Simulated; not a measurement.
# Be2K2F8Br, PBE: a self-consistent calculation at fixed positions

Program: an electronic-structure code (development build), plane waves with its own PAW datasets. The cell is a known structure type with other elements put in, then strained and with its atoms displaced. It was generated, and needn't be a real material.

## Input

Lengths are in Å, energies in eV and positions fractional. Keys for the starting density, mixing and convergence are left out.

```yaml
crystal:
  lattice:
    - [5.331233, -0.064592, -0.072171]
    - [-2.721555, 4.702786, 0.04143]
    - [-2.774669, 1.596854, 6.965188]
  atoms:
    - { symbol: Be, position: [0.404062, 0.592136, 0.223078] }
    - { symbol: Be, position: [0.592607, 0.408263, 0.780592] }
    - { symbol: K, position: [0.213834, 0.79545, 0.614444] }
    - { symbol: K, position: [0.801058, 0.202266, 0.386191] }
    - { symbol: F, position: [0.329604, 0.668112, 0.992116] }
    - { symbol: F, position: [0.673056, 0.339429, 0.006559] }
    - { symbol: Br, position: [0.99661, 0.9974, 0.997683] }
    - { symbol: F, position: [0.278099, 0.716118, 0.297996] }
    - { symbol: F, position: [0.271184, 0.259647, 0.292205] }
    - { symbol: F, position: [0.745398, 0.726415, 0.294421] }
    - { symbol: F, position: [0.720841, 0.272171, 0.706799] }
    - { symbol: F, position: [0.260644, 0.275525, 0.709491] }
    - { symbol: F, position: [0.726295, 0.742786, 0.708641] }
kpoints:
  mp_grid: { grid: [4, 4, 3], shift: [0.5, 0.5, 0.0] }
magnetization:
  spin_polarized: false
scf:
  occupations: { method: fermi_dirac }
  lower_state_search: "off"
hamiltonian:
  pseudopotentials: { kind: paw }
  xc: pbe
basis:
  ecutwfc: 420
```

## Result

- Free energy: -12519.5058 eV per cell, -963.0389 eV per atom (its zero depends on the PAW datasets)
- Energy extrapolated to zero smearing: -12519.3712 eV per cell
- Valence electrons: 85
- k-points at the start of the run: 24
- Spin: not polarised

Electrons near each atom are the smooth valence density's integral over a sphere (radii in Å: Be 1.31, K 1.40, F 0.96, Br 1.40). The spheres may overlap, only waves up to 11 Å⁻¹ are summed, and the values aren't ionic charges.

| Atom | Electrons |
|---|---|
| Be 1 | 6.12 |
| Be 2 | 6.15 |
| K 3 | 7.86 |
| K 4 | 7.86 |
| F 5 | 6.68 |
| F 6 | 6.69 |
| Br 7 | 5.42 |
| F 8 | 6.73 |
| F 9 | 6.73 |
| F 10 | 6.72 |
| F 11 | 6.70 |
| F 12 | 6.74 |
| F 13 | 6.72 |

Long-wave Fourier components of the smooth valence density, as its integral over the cell times exp(-iG·r), in electrons:

| h k l | d, Å | Re | Im |
|---|---|---|---|
| 0 0 1 | 6.926 | -2.81 | 0.25 |
| 1 -1 -1 | 4.587 | -4.65 | -0.37 |
| 0 1 0 | 4.554 | -4.79 | 0.19 |
| 1 0 0 | 4.453 | -4.35 | -0.06 |
| 0 1 1 | 4.262 | -0.05 | 0.36 |
| 1 -1 0 | 4.227 | 0.69 | 0.94 |
| 1 0 -1 | 4.226 | 0.58 | 1.05 |
| 1 -1 -2 | 3.518 | -7.81 | -0.78 |
| 0 1 -1 | 3.470 | -8.17 | -0.48 |
| 0 0 2 | 3.463 | -14.6 | 0.83 |
| 1 0 1 | 3.399 | -7.62 | -0.38 |
| 1 0 -2 | 3.112 | 5.72 | -0.47 |
| 0 1 2 | 3.107 | 5.23 | 0.24 |
| 1 -1 1 | 3.070 | 6.60 | -0.92 |

This state isn't known to be the ground state.
